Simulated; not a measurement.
# IrRb2F6, r2SCAN: a self-consistent calculation at fixed positions

Program: an electronic-structure code (development build), plane waves with its own PAW datasets. The cell is a slab in vacuum. It was generated, and needn't be a real material.

## Input

Lengths are in Å, energies in eV and positions fractional. Keys for the starting density, mixing and convergence are left out.

```yaml
crystal:
  lattice:
    - [4.729461, 0.0, 0.0]
    - [0.058174, -5.888114, 0.0]
    - [0.0, 0.0, 20.3352552]
  atoms:
    - { symbol: Ir, position: [0.483269, 0.255648, 0.49938649] }
    - { symbol: Rb, position: [0.166712, 0.766725, 0.41939759] }
    - { symbol: Rb, position: [0.806307, 0.756111, 0.58200672] }
    - { symbol: F, position: [0.270621, 0.505113, 0.53592764] }
    - { symbol: F, position: [0.262167, 0.248572, 0.41799328] }
    - { symbol: F, position: [0.325366, 0.052888, 0.54033543] }
    - { symbol: F, position: [0.70248, 0.258891, 0.57572856] }
    - { symbol: F, position: [0.742117, 0.027767, 0.46522829] }
    - { symbol: F, position: [0.733744, 0.488741, 0.46071517] }
kpoints:
  mp_grid: { grid: [4, 3, 1], shift: [0.0, 0.5, 0.0] }
magnetization:
  spin_polarized: false
scf:
  occupations: { method: fermi_dirac }
  lower_state_search: "off"
hamiltonian:
  pseudopotentials: { kind: paw }
  xc: r2scan
efield:
  axis: 3
  dipole_correction: true
  amplitude: 0.297
basis:
  ecutwfc: 500
```

## Result

- Free energy: -23364.7441 eV per cell, -2596.0827 eV per atom (its zero depends on the PAW datasets)
- Energy extrapolated to zero smearing: -23364.6301 eV per cell
- Valence electrons: 77
- k-points at the start of the run: 7
- Spin: not polarised

Electrons near each atom are the smooth valence density's integral over a sphere (radii in Å: Ir 1.40, Rb 1.40, F 0.96). The spheres may overlap, only waves up to 11 Å⁻¹ are summed, and the values aren't ionic charges.

| Atom | Electrons |
|---|---|
| Ir 1 | 17.50 |
| Rb 2 | 7.46 |
| Rb 3 | 7.45 |
| F 4 | 6.77 |
| F 5 | 6.74 |
| F 6 | 7.02 |
| F 7 | 6.79 |
| F 8 | 6.76 |
| F 9 | 6.74 |

Long-wave Fourier components of the smooth valence density, as its integral over the cell times exp(-iG·r), in electrons:

| h k l | d, Å | Re | Im |
|---|---|---|---|
| 0 0 1 | 20.335 | -71.6 | -0.23 |
| 0 0 2 | 10.168 | 56.9 | 0.30 |
| 0 0 3 | 6.778 | -37.2 | -0.14 |
| 0 1 0 | 5.888 | -0.39 | -17.5 |
| 0 1 1 | 5.656 | 0.22 | 17.2 |
| 0 1 -1 | 5.656 | 0.71 | 17.5 |
| 0 1 2 | 5.095 | -0.38 | -16.7 |
| 0 1 -2 | 5.095 | -0.91 | -17.1 |
| 0 0 4 | 5.084 | 17.5 | -0.20 |
| 1 0 0 | 4.729 | -14.8 | -0.37 |
| 1 0 1 | 4.606 | 9.32 | -1.40 |
| 1 0 -1 | 4.606 | 20.6 | 2.00 |
| 0 1 3 | 4.445 | 0.88 | 15.4 |
| 0 1 -3 | 4.445 | 0.80 | 15.9 |

This state isn't known to be the ground state.
